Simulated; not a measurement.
# Y2Cd2, r2SCAN: a self-consistent calculation at fixed positions

Program: an electronic-structure code (development build), plane waves with its own PAW datasets. The cell is a known structure type with other elements put in, then strained and with its atoms displaced. It was generated, and needn't be a real material.

## Input

Lengths are in Å, energies in eV and positions fractional. Keys for the starting density, mixing and convergence are left out.

```yaml
crystal:
  lattice:
    - [0.032328, 3.999606, 4.084945]
    - [3.96115, 0.030858, 4.086414]
    - [3.974869, 4.014795, 0.017139]
  atoms:
    - { symbol: "Y", position: [0.991511, 0.02854, 0.063202] }
    - { symbol: "Y", position: [0.167459, 0.256671, 0.326618] }
    - { symbol: Cd, position: [0.417342, 0.572471, 0.596879] }
    - { symbol: Cd, position: [0.770989, 0.727294, 0.710149] }
kpoints:
  mp_grid: { grid: [4, 4, 4], shift: [0.0, 0.5, 0.0] }
magnetization:
  spin_polarized: false
scf:
  occupations: { method: fermi_dirac }
  lower_state_search: "off"
hamiltonian:
  pseudopotentials: { kind: paw }
  xc: r2scan
basis:
  ecutwfc: 500
```

## Result

- Free energy: -24254.8059 eV per cell, -6063.7015 eV per atom (its zero depends on the PAW datasets)
- Energy extrapolated to zero smearing: -24254.7351 eV per cell
- Valence electrons: 62
- k-points at the start of the run: 32
- Spin: not polarised

Electrons near each atom are the smooth valence density's integral over a sphere (radii in Å: Y 1.40, Cd 1.40). The spheres may overlap, only waves up to 11 Å⁻¹ are summed, and the values aren't ionic charges.

| Atom | Electrons |
|---|---|
| Y 1 | 8.78 |
| Y 2 | 8.78 |
| Cd 3 | 18.65 |
| Cd 4 | 18.68 |

Long-wave Fourier components of the smooth valence density, as the integral over the cell of the density times exp(-iG·r), in electrons:

| h k l | d, Å | Re | Im |
|---|---|---|---|
| 1 1 1 | 4.657 | -3.47 | -3.75 |
| 0 0 1 | 4.631 | -14.4 | 16.1 |
| 0 1 0 | 4.609 | -10.2 | 15.0 |
| 1 0 0 | 4.606 | -0.97 | 2.10 |
| 1 1 0 | 4.077 | 0.69 | -3.23 |
| 1 0 1 | 3.991 | -0.35 | -5.82 |
| 0 1 1 | 3.952 | -7.05 | -20.0 |
| 2 1 1 | 2.858 | 34.6 | 1.53 |
| 0 1 -1 | 2.847 | 34.6 | 3.65 |
| 1 2 1 | 2.844 | 27.3 | -9.12 |
| 1 0 -1 | 2.831 | 24.4 | 13.0 |
| 1 1 2 | 2.825 | 23.4 | -11.4 |
| 1 -1 0 | 2.792 | 28.2 | 10.7 |
| 2 2 1 | 2.455 | -8.15 | 10.3 |

This state isn't known to be the ground state.
